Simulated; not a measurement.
# Pd6Yb2B2, r2SCAN: a self-consistent calculation at fixed positions

Program: an electronic-structure code (development build), plane waves with its own PAW datasets. The cell matches entry 1511301 of the Crystallography Open Database, at 0.979 times its volume per atom.

## Input

Lengths are in Å, energies in eV and positions fractional. Keys for the starting density, mixing and convergence are left out.

```yaml
crystal:
  lattice:
    - [4.05894374, 0.0, 0.0]
    - [0.0, 4.05894374, 0.0]
    - [0.0, 0.0, 8.11788749]
  atoms:
    - { symbol: Pd, position: [0.0, 0.5, 0.25] }
    - { symbol: Pd, position: [0.0, 0.5, 0.75] }
    - { symbol: Pd, position: [0.5, 0.0, 0.25] }
    - { symbol: Pd, position: [0.5, 0.0, 0.75] }
    - { symbol: Pd, position: [0.5, 0.5, 0.0] }
    - { symbol: Pd, position: [0.5, 0.5, 0.5] }
    - { symbol: Yb, position: [0.0, 0.0, 0.0] }
    - { symbol: Yb, position: [0.0, 0.0, 0.5] }
    - { symbol: B, position: [0.5, 0.5, 0.25] }
    - { symbol: B, position: [0.5, 0.5, 0.75] }
kpoints:
  mp_grid: { grid: [5, 5, 3], shift: [0.0, 0.0, 0.0] }
magnetization:
  spin_polarized: true
scf:
  occupations: { method: fermi_dirac }
hamiltonian:
  pseudopotentials: { kind: paw }
  xc: r2scan
basis:
  ecutwfc: 500
```

## Result

- Free energy: -69843.5605 eV per cell, -6984.3560 eV per atom (its zero depends on the PAW datasets)
- Energy extrapolated to zero smearing: -69843.3759 eV per cell
- Valence electrons: 162
- k-points at the start of the run: 12
- Spin: collinear
- Total spin moment of the cell: about 0.7 μB

Electrons near each atom are the smooth valence density's integral over a sphere (radii in Å: Pd 1.40, Yb 1.40, B 1.15). The spheres may overlap, only waves up to 11 Å⁻¹ are summed, and the values aren't ionic charges. The spin moments are the program's own, from other spheres that don't overlap.

| Atom | Electrons | Spin moment, μB |
|---|---|---|
| Pd 1 | 17.84 | 0.00 |
| Pd 2 | 17.84 | 0.00 |
| Pd 3 | 17.84 | 0.00 |
| Pd 4 | 17.84 | 0.00 |
| Pd 5 | 17.84 | 0.00 |
| Pd 6 | 17.84 | 0.00 |
| Yb 7 | 22.30 | 0.30 |
| Yb 8 | 22.30 | 0.30 |
| B 9 | 3.68 | 0.00 |
| B 10 | 3.68 | 0.00 |

Long-wave Fourier components of the smooth valence density, as its integral over the cell times exp(-iG·r), in electrons:

| h k l | d, Å | Re | Im |
|---|---|---|---|
| 0 0 2 | 4.059 | 6.15 | 0.00 |
| 0 1 0 | 4.059 | 6.15 | 0.00 |
| 1 0 0 | 4.059 | 6.15 | 0.00 |
| 0 1 2 | 2.870 | 12.0 | 0.00 |
| 0 1 -2 | 2.870 | 12.0 | 0.00 |
| 1 0 2 | 2.870 | 12.0 | 0.00 |
| 1 0 -2 | 2.870 | 12.0 | 0.00 |
| 1 1 0 | 2.870 | 12.0 | 0.00 |
| 1 -1 0 | 2.870 | 12.0 | 0.00 |
| 1 1 2 | 2.343 | 80.8 | 0.00 |
| 1 1 -2 | 2.343 | 80.8 | 0.00 |
| 1 -1 2 | 2.343 | 80.8 | 0.00 |
| 1 -1 -2 | 2.343 | 80.8 | 0.00 |
| 0 0 4 | 2.030 | 70.5 | 0.00 |

This state isn't known to be the ground state.
